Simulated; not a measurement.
# EuP2Ir2, HSE06: a self-consistent calculation at fixed positions

Program: an electronic-structure code (development build), plane waves with its own PAW datasets. The cell is a known structure type with other elements put in, then strained and with its atoms displaced. It was generated, and needn't be a real material.

## Input

Lengths are in Å, energies in eV and positions fractional. Keys for the starting density, mixing and convergence are left out.

```yaml
crystal:
  lattice:
    - [2.061452, 3.734059, -0.039202]
    - [-2.189892, 3.808214, -0.027705]
    - [-0.019519, -0.065584, 7.185919]
  atoms:
    - { symbol: Eu, position: [0.016891, 0.983065, 0.020934], spin: 7.0 }
    - { symbol: P, position: [0.29068, 0.345687, 0.255498] }
    - { symbol: P, position: [0.682135, 0.608841, 0.738284] }
    - { symbol: Ir, position: [0.335362, 0.341193, 0.605183], spin: 1.0 }
    - { symbol: Ir, position: [0.68058, 0.649342, 0.381991], spin: 1.0 }
kpoints:
  mp_grid: { grid: [3, 3, 2], shift: [0, 0, 0] }
magnetization:
  spin_polarized: true
scf:
  occupations: { method: fermi_dirac }
hamiltonian:
  pseudopotentials: { kind: paw }
  xc: hse06
basis:
  ecutwfc: 420
```

## Result

The hybrid ran on the mesh above. Its free energy and density were then corrected to a 5×5×3 mesh, by adding the change that a PBE run showed between the two meshes.

- Free energy: -34155.9845 eV per cell, -6831.1969 eV per atom (its zero depends on the PAW datasets)
- Valence electrons: 61
- k-points at the start of the run: 10
- Spin: collinear
- Total spin moment of the cell: about 8.3 μB

Electrons near each atom are the smooth valence density's integral over a sphere (radii in Å: Eu 1.40, P 1.39, Ir 1.40). The spheres may overlap, only waves up to 11 Å⁻¹ are summed, and the values aren't ionic charges. The spin moments are the program's own, from other spheres that don't overlap.

| Atom | Electrons | Spin moment, μB |
|---|---|---|
| Eu 1 | 14.81 | 6.86 |
| P 2 | 4.55 | 0.02 |
| P 3 | 4.41 | 0.04 |
| Ir 4 | 15.72 | 0.55 |
| Ir 5 | 15.76 | 0.44 |

Long-wave Fourier components of the smooth valence density, as the integral over the cell of the density times exp(-iG·r), in electrons:

| h k l | d, Å | Re | Im |
|---|---|---|---|
| 0 0 1 | 7.185 | -9.08 | -2.94 |
| 1 1 0 | 3.769 | -1.83 | -0.30 |
| 0 1 0 | 3.758 | -5.48 | 0.34 |
| 1 0 0 | 3.648 | -1.23 | -0.79 |
| 0 0 2 | 3.592 | 9.82 | -2.82 |
| 1 1 -1 | 3.363 | 27.3 | -0.64 |
| 0 1 -1 | 3.335 | 11.4 | 2.88 |
| 0 1 1 | 3.325 | 28.6 | 0.73 |
| 1 1 1 | 3.313 | 9.32 | -0.56 |
| 1 0 -1 | 3.271 | 9.68 | 0.92 |
| 1 0 1 | 3.235 | 26.1 | -3.06 |
| 1 1 -2 | 2.624 | -6.56 | 4.18 |
| 0 1 -2 | 2.602 | 21.5 | 2.61 |
| 0 1 2 | 2.592 | -5.02 | -2.70 |

This state isn't known to be the ground state. The atoms' spin moments are those before the correction to the finer mesh.
